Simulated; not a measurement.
# RbClO4, a composed functional: a self-consistent calculation at fixed positions

Program: an electronic-structure code (development build), plane waves with its own PAW datasets. The cell is strained, with displaced atoms. It was generated, and needn't be a real material.

## Input

Lengths are in Å, energies in eV and positions fractional. Keys for the starting density, mixing and convergence are left out.

```yaml
crystal:
  lattice:
    - [0.130454, 3.766258, 3.880704]
    - [3.862607, 0.04068, 3.970479]
    - [3.871397, 3.864822, 0.03189]
  atoms:
    - { symbol: Rb, position: [0.49666, 0.486214, 0.492823] }
    - { symbol: Cl, position: [0.05349, 0.979305, 0.956704] }
    - { symbol: O, position: [0.140466, 0.091354, 0.111446] }
    - { symbol: O, position: [0.665528, 0.123639, 0.108328] }
    - { symbol: O, position: [0.184184, 0.10154, 0.616019] }
    - { symbol: O, position: [0.115928, 0.640909, 0.123468] }
kpoints:
  mp_grid: { grid: [4, 4, 4], shift: [0.5, 0.0, 0.0] }
magnetization:
  spin_polarized: false
scf:
  occupations: { method: fermi_dirac }
  lower_state_search: "off"
hamiltonian:
  pseudopotentials: { kind: paw }
  xc: { exchange: { pbe: 0.59, b88: 0.41 }, correlation: pbesol }
basis:
  ecutwfc: 420
```

## Result

- Free energy: -6632.2928 eV per cell, -1105.3821 eV per atom (its zero depends on the PAW datasets)
- Energy extrapolated to zero smearing: -6632.2928 eV per cell
- Valence electrons: 40
- k-points at the start of the run: 32
- Spin: not polarised

Electrons near each atom are the smooth valence density's integral over a sphere (radii in Å: Rb 1.40, Cl 1.28, O 0.95). The spheres may overlap, only waves up to 11 Å⁻¹ are summed, and the values aren't ionic charges.

| Atom | Electrons |
|---|---|
| Rb 1 | 7.44 |
| Cl 2 | 8.65 |
| O 3 | 5.67 |
| O 4 | 5.58 |
| O 5 | 5.74 |
| O 6 | 5.73 |

Long-wave Fourier components of the smooth valence density, as its integral over the cell times exp(-iG·r), in electrons:

| h k l | d, Å | Re | Im |
|---|---|---|---|
| 1 1 1 | 4.506 | 8.03 | 4.80 |
| 0 0 1 | 4.457 | 6.48 | -6.04 |
| 0 1 0 | 4.439 | 7.64 | -5.59 |
| 1 0 0 | 4.304 | 4.89 | -9.31 |
| 1 1 0 | 3.908 | 10.5 | -0.19 |
| 0 1 1 | 3.798 | 10.6 | 2.22 |
| 1 0 1 | 3.793 | 11.9 | -0.23 |
| 1 2 1 | 2.768 | 6.45 | -0.34 |
| 0 1 -1 | 2.744 | 6.09 | -0.05 |
| 1 1 2 | 2.735 | 6.11 | 0.68 |
| 2 1 1 | 2.700 | 5.66 | -0.86 |
| 1 0 -1 | 2.681 | 6.02 | 1.06 |
| 1 -1 0 | 2.636 | 5.00 | -4.08 |
| 1 2 0 | 2.367 | -5.05 | -6.72 |

This state isn't known to be the ground state.
